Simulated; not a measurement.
# Br3Rh3As3, PBE0: a self-consistent calculation at fixed positions

Program: an electronic-structure code (development build), plane waves with its own PAW datasets. The cell is a known structure type with other elements put in, at an estimated volume. It was generated, and needn't be a real material.

## Input

Lengths are in Å, energies in eV and positions fractional. Keys for the starting density, mixing and convergence are left out.

```yaml
crystal:
  lattice:
    - [7.123426, 0.0, 0.0]
    - [-3.561713, 6.169072, 0.0]
    - [0.0, 0.0, 4.081519]
  atoms:
    - { symbol: Br, position: [0.58, 0.0, 0.5] }
    - { symbol: Br, position: [0.42, 0.42, 0.5] }
    - { symbol: Br, position: [0.0, 0.58, 0.5] }
    - { symbol: Rh, position: [0.255, 0.0, 0.0] }
    - { symbol: Rh, position: [0.745, 0.745, 0.0] }
    - { symbol: Rh, position: [0.0, 0.255, 0.0] }
    - { symbol: As, position: [0.0, 0.0, 0.5] }
    - { symbol: As, position: [0.3333, 0.6667, 0.0] }
    - { symbol: As, position: [0.6667, 0.3333, 0.0] }
kpoints:
  mp_grid: { grid: [2, 2, 3], shift: [0, 0, 0] }
magnetization:
  spin_polarized: false
scf:
  occupations: { method: fermi_dirac }
hamiltonian:
  pseudopotentials: { kind: paw }
  xc: pbe0
basis:
  ecutwfc: 420
```

## Result

The hybrid ran on the mesh above. Its free energy and density were then corrected to a 3×3×5 mesh, by adding the change that a PBE run showed between the two meshes.

- Free energy: -42134.4388 eV per cell, -4681.6043 eV per atom (its zero depends on the PAW datasets)
- Valence electrons: 117
- k-points at the start of the run: 6
- Spin: not polarised

Electrons near each atom are the smooth valence density's integral over a sphere (radii in Å: Br 1.40, Rh 1.40, As 1.40). The spheres may overlap, only waves up to 11 Å⁻¹ are summed, and the values aren't ionic charges.

| Atom | Electrons |
|---|---|
| Br 1 | 6.02 |
| Br 2 | 6.03 |
| Br 3 | 6.02 |
| Rh 4 | 16.05 |
| Rh 5 | 16.05 |
| Rh 6 | 16.05 |
| As 7 | 13.80 |
| As 8 | 13.66 |
| As 9 | 13.66 |

Long-wave Fourier components of the smooth valence density, as its integral over the cell times exp(-iG·r), in electrons:

| h k l | d, Å | Re | Im |
|---|---|---|---|
| 0 1 0 | 6.169 | 10.0 | 0.00 |
| 1 0 0 | 6.169 | 10.0 | 0.00 |
| 1 -1 0 | 6.169 | 9.98 | 0.00 |
| 0 0 1 | 4.082 | 38.3 | 0.00 |
| 1 1 0 | 3.562 | 15.4 | -18.4 |
| 1 -2 0 | 3.562 | 15.4 | -18.5 |
| 2 -1 0 | 3.562 | 15.4 | 18.5 |
| 0 1 1 | 3.404 | -7.80 | 0.01 |
| 0 1 -1 | 3.404 | -7.80 | 0.01 |
| 1 0 1 | 3.404 | -7.80 | 0.01 |
| 1 0 -1 | 3.404 | -7.80 | 0.01 |
| 1 -1 1 | 3.404 | -7.82 | 0.00 |
| 1 -1 -1 | 3.404 | -7.82 | 0.00 |
| 0 2 0 | 3.084 | -4.73 | 0.00 |

This state isn't known to be the ground state.
